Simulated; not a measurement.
# Pt2GeMgO6, PBE0: a self-consistent calculation at fixed positions

Program: an electronic-structure code (development build), plane waves with its own PAW datasets. The cell is a known structure type with other elements put in, at an estimated volume. It was generated, and needn't be a real material.

## Input

Lengths are in Å, energies in eV and positions fractional. Keys for the starting density, mixing and convergence are left out.

```yaml
crystal:
  lattice:
    - [2.528389, 1.459765, 4.075851]
    - [-2.528389, 1.459765, 4.075851]
    - [0.0, -2.919529, 4.075851]
  atoms:
    - { symbol: Pt, position: [0.752, 0.752, 0.752] }
    - { symbol: Ge, position: [0.503, 0.503, 0.503] }
    - { symbol: Mg, position: [0.0, 0.0, 0.0] }
    - { symbol: O, position: [0.69, 0.255, 0.789] }
    - { symbol: O, position: [0.789, 0.69, 0.255] }
    - { symbol: O, position: [0.255, 0.789, 0.69] }
    - { symbol: O, position: [0.208, 0.324, 0.735] }
    - { symbol: O, position: [0.735, 0.208, 0.324] }
    - { symbol: O, position: [0.324, 0.735, 0.208] }
    - { symbol: Pt, position: [0.248, 0.248, 0.248] }
kpoints:
  mp_grid: { grid: [3, 3, 3], shift: [0, 0, 0] }
magnetization:
  spin_polarized: false
scf:
  occupations: { method: fermi_dirac }
hamiltonian:
  pseudopotentials: { kind: paw }
  xc: pbe0
basis:
  ecutwfc: 420
```

## Result

The hybrid ran on the mesh above. Its free energy and density were then corrected to a 5×5×5 mesh, by adding the change that a PBE run showed between the two meshes.

- Free energy: -34652.3123 eV per cell, -3465.2312 eV per atom (its zero depends on the PAW datasets)
- Valence electrons: 96
- k-points at the start of the run: 6
- Spin: not polarised

Electrons near each atom are the smooth valence density's integral over a sphere (radii in Å: Pt 1.40, Ge 1.40, Mg 1.40, O 0.95). The spheres may overlap, only waves up to 11 Å⁻¹ are summed, and the values aren't ionic charges.

| Atom | Electrons |
|---|---|
| Pt 1 | 16.65 |
| Ge 2 | 17.62 |
| Mg 3 | 11.22 |
| O 4 | 5.84 |
| O 5 | 5.84 |
| O 6 | 5.84 |
| O 7 | 5.82 |
| O 8 | 5.82 |
| O 9 | 5.82 |
| Pt 10 | 16.62 |

Long-wave Fourier components of the smooth valence density, as its integral over the cell times exp(-iG·r), in electrons:

| h k l | d, Å | Re | Im |
|---|---|---|---|
| 0 1 0 | 4.123 | -4.84 | 0.39 |
| 0 0 1 | 4.123 | -4.84 | 0.39 |
| 1 0 0 | 4.123 | -4.84 | 0.39 |
| 1 1 1 | 4.076 | -7.06 | 0.67 |
| 0 1 1 | 3.560 | 2.30 | 0.20 |
| 1 1 0 | 3.560 | 2.30 | 0.20 |
| 1 0 1 | 3.560 | 2.30 | 0.20 |
| 0 1 -1 | 2.528 | 24.7 | 0.67 |
| 1 0 -1 | 2.528 | 24.7 | -0.67 |
| 1 -1 0 | 2.528 | 24.7 | 0.67 |
| 1 2 1 | 2.507 | 26.3 | -0.15 |
| 1 1 2 | 2.507 | 26.3 | -0.15 |
| 2 1 1 | 2.507 | 26.3 | -0.15 |
| 1 1 -1 | 2.155 | -0.70 | -0.43 |

This state isn't known to be the ground state.
